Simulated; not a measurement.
# Ca4Tl4P2Zr2, r2SCAN: a self-consistent calculation at fixed positions

Program: an electronic-structure code (development build), plane waves with its own PAW datasets. The cell is a stack of two films. It was generated, and needn't be a real material.

## Input

Lengths are in Å, energies in eV and positions fractional. Keys for the starting density, mixing and convergence are left out.

```yaml
crystal:
  lattice:
    - [4.496317, -0.039656, 0.030867]
    - [0.032985, -3.613344, 0.10312]
    - [0.123402, -0.495636, 16.82509]
  atoms:
    - { symbol: Ca, position: [0.797751, 0.211275, 0.046836] }
    - { symbol: Ca, position: [0.800197, 0.225169, 0.229122] }
    - { symbol: Ca, position: [0.785732, 0.206077, 0.41763] }
    - { symbol: Ca, position: [0.785409, 0.218524, 0.602641] }
    - { symbol: Tl, position: [0.289164, 0.724313, 0.142105] }
    - { symbol: Tl, position: [0.305927, 0.704622, 0.322856] }
    - { symbol: Tl, position: [0.290636, 0.720876, 0.506673] }
    - { symbol: Tl, position: [0.29778, 0.736218, 0.696821] }
    - { symbol: P, position: [0.920147, 0.297561, 0.813933] }
    - { symbol: P, position: [0.406124, 0.793283, 0.92398] }
    - { symbol: Zr, position: [0.42579, 0.294021, 0.812357] }
    - { symbol: Zr, position: [0.913221, 0.777063, 0.928014] }
kpoints:
  mp_grid: { grid: [4, 5, 1], shift: [0.5, 0.5, 0.5] }
magnetization:
  spin_polarized: false
scf:
  occupations: { method: fermi_dirac, width: 0.029 }
  lower_state_search: "off"
hamiltonian:
  pseudopotentials: { kind: paw }
  xc: r2scan
basis:
  ecutwfc: 500
```

## Result

- Free energy: -63030.1656 eV per cell, -5252.5138 eV per atom (its zero depends on the PAW datasets)
- Energy extrapolated to zero smearing: -63030.1539 eV per cell
- Valence electrons: 126
- k-points at the start of the run: 10
- Spin: not polarised

Electrons near each atom are the smooth valence density's integral over a sphere (radii in Å: Ca 1.40, Tl 1.40, P 1.39, Zr 1.40). The spheres may overlap, only waves up to 11 Å⁻¹ are summed, and the values aren't ionic charges.

| Atom | Electrons |
|---|---|
| Ca 1 | 8.65 |
| Ca 2 | 8.50 |
| Ca 3 | 8.50 |
| Ca 4 | 8.45 |
| Tl 5 | 11.43 |
| Tl 6 | 11.44 |
| Tl 7 | 11.44 |
| Tl 8 | 11.56 |
| P 9 | 5.16 |
| P 10 | 5.20 |
| Zr 11 | 10.71 |
| Zr 12 | 10.71 |

Long-wave Fourier components of the smooth valence density, as its integral over the cell times exp(-iG·r), in electrons:

| h k l | d, Å | Re | Im |
|---|---|---|---|
| 0 0 1 | 16.803 | 1.02 | 2.39 |
| 0 0 2 | 8.402 | -2.81 | 4.17 |
| 0 0 3 | 5.601 | -5.84 | 1.70 |
| 1 0 0 | 4.495 | -3.46 | -8.29 |
| 1 0 1 | 4.357 | 8.06 | 4.47 |
| 1 0 -1 | 4.328 | 2.45 | 10.7 |
| 0 0 4 | 4.201 | -3.11 | 1.35 |
| 1 0 2 | 3.986 | 6.66 | 12.4 |
| 1 0 -2 | 3.942 | 11.1 | 12.5 |
| 0 1 0 | 3.608 | -1.18 | 7.84 |
| 0 1 1 | 3.571 | 4.20 | -1.42 |
| 1 0 3 | 3.529 | -3.95 | 14.0 |
| 0 1 -1 | 3.487 | -0.76 | 0.16 |
| 1 0 -3 | 3.483 | 13.2 | -0.40 |

This state isn't known to be the ground state.
